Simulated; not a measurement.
# Tm2Sb2, r2SCAN: a self-consistent calculation at fixed positions

Program: an electronic-structure code (development build), plane waves with its own PAW datasets. The cell matches entry 9008752 of the Crystallography Open Database, at 1.030 times its volume per atom.

## Input

Lengths are in Å, energies in eV and positions fractional. Keys for the starting density, mixing and convergence are left out.

```yaml
crystal:
  lattice:
    - [3.07189453, 3.07189453, 6.14378907]
    - [-3.07189453, 3.07189453, 0.0]
    - [3.07189453, 3.07189453, 0.0]
  atoms:
    - { symbol: Tm, position: [0.0, 0.0, 0.0] }
    - { symbol: Tm, position: [0.5, 0.5, 0.0] }
    - { symbol: Sb, position: [0.0, 0.5, 0.5] }
    - { symbol: Sb, position: [0.5, 0.0, 0.5] }
kpoints:
  mp_grid: { grid: [3, 4, 5], shift: [0.0, 0.0, 0.5] }
magnetization:
  spin_polarized: true
scf:
  occupations: { method: fermi_dirac }
hamiltonian:
  pseudopotentials: { kind: paw }
  xc: r2scan
basis:
  ecutwfc: 500
```

## Result

- Free energy: -38848.9095 eV per cell, -9712.2274 eV per atom (its zero depends on the PAW datasets)
- Energy extrapolated to zero smearing: -38848.8381 eV per cell
- Valence electrons: 76
- k-points at the start of the run: 24
- Spin: collinear
- Total spin moment of the cell: about 3.4 μB

Electrons near each atom are the smooth valence density's integral over a sphere (radii in Å: Tm 1.40, Sb 1.40). The spheres may overlap, only waves up to 11 Å⁻¹ are summed, and the values aren't ionic charges. The spin moments are the program's own, from other spheres that don't overlap.

| Atom | Electrons | Spin moment, μB |
|---|---|---|
| Tm 1 | 20.68 | 1.71 |
| Tm 2 | 20.68 | 1.71 |
| Sb 3 | 13.27 | -0.01 |
| Sb 4 | 13.27 | -0.01 |

Long-wave Fourier components of the smooth valence density, as its integral over the cell times exp(-iG·r), in electrons:

| h k l | d, Å | Re | Im |
|---|---|---|---|
| 0 0 1 | 3.547 | 13.7 | 0.00 |
| 1 1 0 | 3.547 | 13.7 | 0.00 |
| 1 -1 0 | 3.547 | 13.7 | 0.00 |
| 2 0 1 | 3.547 | 13.8 | 0.00 |
| 2 0 0 | 3.072 | 49.8 | 0.00 |
| 1 1 1 | 3.072 | 49.9 | 0.00 |
| 1 -1 1 | 3.072 | 49.9 | 0.00 |
| 1 1 -1 | 2.172 | 37.7 | 0.00 |
| 1 -1 -1 | 2.172 | 37.7 | 0.00 |
| 3 1 1 | 2.172 | 37.7 | 0.00 |
| 3 -1 1 | 2.172 | 37.7 | 0.00 |
| 0 2 0 | 2.172 | 37.7 | 0.00 |
| 2 0 2 | 2.172 | 37.7 | 0.00 |
| 2 0 -1 | 1.852 | 10.9 | 0.00 |

This state isn't known to be the ground state. An open f shell has many self-consistent states, and a run often ends in a higher one.
